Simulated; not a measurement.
# YPd2Si2, a composed functional: a self-consistent calculation at fixed positions

Program: an electronic-structure code (development build), plane waves with its own PAW datasets. The cell matches entry 1539347 of the Crystallography Open Database, at 1.027 times its volume per atom.

## Input

Lengths are in Å, energies in eV and positions fractional. Keys for the starting density, mixing and convergence are left out.

```yaml
crystal:
  lattice:
    - [0.0, 4.162139, 0.0]
    - [4.162139, 0.0, 0.0]
    - [2.08107, 2.08107, -4.965306]
  atoms:
    - { symbol: "Y", position: [0.0, 0.0, 0.0] }
    - { symbol: Pd, position: [0.75, 0.25, 0.5] }
    - { symbol: Pd, position: [0.25, 0.75, 0.5] }
    - { symbol: Si, position: [0.375, 0.375, 0.25] }
    - { symbol: Si, position: [0.625, 0.625, 0.75] }
kpoints:
  mp_grid: { grid: [3, 3, 3], shift: [0, 0, 0] }
magnetization:
  spin_polarized: false
scf:
  occupations: { method: fermi_dirac }
hamiltonian:
  pseudopotentials: { kind: paw }
  xc:
    exchange: pbe
    correlation: pbe
    exx: { coeff: 0.383, omega: 0.125 }
basis:
  ecutwfc: 420
```

## Result

The hybrid ran on the mesh above. Its free energy and density were then corrected to a 5×5×4 mesh, by adding the change that a PBE run showed between the two meshes.

- Free energy: -19084.2512 eV per cell, -3816.8502 eV per atom (its zero depends on the PAW datasets)
- Valence electrons: 55
- k-points at the start of the run: 6
- Spin: not polarised

Electrons near each atom are the smooth valence density's integral over a sphere (radii in Å: Y 1.40, Pd 1.40, Si 1.40). The spheres may overlap, only waves up to 11 Å⁻¹ are summed, and the values aren't ionic charges.

| Atom | Electrons |
|---|---|
| Y 1 | 8.72 |
| Pd 2 | 17.68 |
| Pd 3 | 17.68 |
| Si 4 | 3.66 |
| Si 5 | 3.66 |

Long-wave Fourier components of the smooth valence density, as its integral over the cell times exp(-iG·r), in electrons:

| h k l | d, Å | Re | Im |
|---|---|---|---|
| 0 0 1 | 4.965 | -22.5 | 0.00 |
| 1 0 0 | 3.839 | 4.00 | 0.00 |
| 0 1 0 | 3.839 | 4.00 | 0.00 |
| 0 1 1 | 3.839 | 4.01 | 0.00 |
| 1 0 1 | 3.839 | 4.01 | 0.00 |
| 1 -1 0 | 2.943 | -16.0 | 0.00 |
| 1 1 1 | 2.943 | -16.0 | 0.00 |
| 0 1 2 | 2.591 | 5.11 | 0.00 |
| 1 0 2 | 2.591 | 5.11 | 0.00 |
| 0 1 -1 | 2.591 | 5.11 | 0.00 |
| 1 0 -1 | 2.591 | 5.11 | 0.00 |
| 1 -1 1 | 2.532 | 24.2 | 0.00 |
| 1 -1 -1 | 2.532 | 24.2 | 0.00 |
| 1 1 2 | 2.532 | 24.2 | 0.00 |

This state isn't known to be the ground state.
